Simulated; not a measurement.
# Bi2Cd2Cl2S4, a composed functional: a self-consistent calculation at fixed positions

Program: an electronic-structure code (development build), plane waves with its own PAW datasets. The cell is a known structure type with other elements put in, then strained and with its atoms displaced. It was generated, and needn't be a real material.

## Input

Lengths are in Å, energies in eV and positions fractional. Keys for the starting density, mixing and convergence are left out.

```yaml
crystal:
  lattice:
    - [0.099962, 3.978952, 0.023452]
    - [6.152489, -1.82781, -0.226343]
    - [0.488031, -0.051554, -9.440463]
  atoms:
    - { symbol: Bi, position: [0.264798, 0.531863, 0.306719] }
    - { symbol: Bi, position: [0.755771, 0.443561, 0.708223] }
    - { symbol: Cd, position: [0.01164, 0.987332, 0.507325] }
    - { symbol: Cd, position: [0.999527, 0.018247, 0.989195] }
    - { symbol: Cl, position: [0.687649, 0.304788, 0.059462] }
    - { symbol: Cl, position: [0.326209, 0.714023, 0.933026] }
    - { symbol: S, position: [0.931103, 0.851879, 0.265703] }
    - { symbol: S, position: [0.051346, 0.148849, 0.75063] }
    - { symbol: S, position: [0.332126, 0.658741, 0.549661] }
    - { symbol: S, position: [0.67001, 0.280086, 0.44194] }
kpoints:
  mp_grid: { grid: [5, 3, 2], shift: [0.5, 0.5, 0.0] }
magnetization:
  spin_polarized: false
scf:
  occupations: { method: fermi_dirac, width: 0.0722 }
  lower_state_search: "off"
hamiltonian:
  pseudopotentials: { kind: paw }
  xc: { exchange: { rpbe: 0.68, rpw86: 0.32 }, correlation: lyp }
basis:
  ecutwfc: 420
```

## Result

- Free energy: -47202.8164 eV per cell, -4720.2816 eV per atom (its zero depends on the PAW datasets)
- Energy extrapolated to zero smearing: -47202.8164 eV per cell
- Valence electrons: 108
- k-points at the start of the run: 16
- Spin: not polarised

Electrons near each atom are the smooth valence density's integral over a sphere (radii in Å: Bi 1.40, Cd 1.40, Cl 1.28, S 1.32). The spheres may overlap, only waves up to 11 Å⁻¹ are summed, and the values aren't ionic charges.

| Atom | Electrons |
|---|---|
| Bi 1 | 12.71 |
| Bi 2 | 12.69 |
| Cd 3 | 18.71 |
| Cd 4 | 18.68 |
| Cl 5 | 6.22 |
| Cl 6 | 6.20 |
| S 7 | 5.33 |
| S 8 | 5.52 |
| S 9 | 5.46 |
| S 10 | 5.39 |

Long-wave Fourier components of the smooth valence density, as the integral over the cell of the density times exp(-iG·r), in electrons:

| h k l | d, Å | Re | Im |
|---|---|---|---|
| 0 0 1 | 9.417 | -7.22 | 2.55 |
| 0 1 0 | 6.177 | 10.7 | -2.95 |
| 0 1 1 | 5.383 | 13.4 | -1.03 |
| 0 1 -1 | 4.971 | 0.13 | -4.55 |
| 0 0 2 | 4.709 | 20.8 | 4.03 |
| 0 1 2 | 3.912 | 31.9 | 1.10 |
| 1 0 0 | 3.842 | 29.4 | -0.47 |
| 1 -1 0 | 3.728 | 20.2 | 1.28 |
| 0 1 -2 | 3.598 | 41.0 | 0.12 |
| 1 0 1 | 3.574 | -10.2 | 4.85 |
| 1 0 -1 | 3.542 | 9.46 | -0.78 |
| 1 -1 -1 | 3.514 | -10.2 | 2.85 |
| 1 -1 1 | 3.420 | 7.91 | 1.56 |
| 0 0 3 | 3.139 | 13.4 | 2.73 |

This state isn't known to be the ground state.
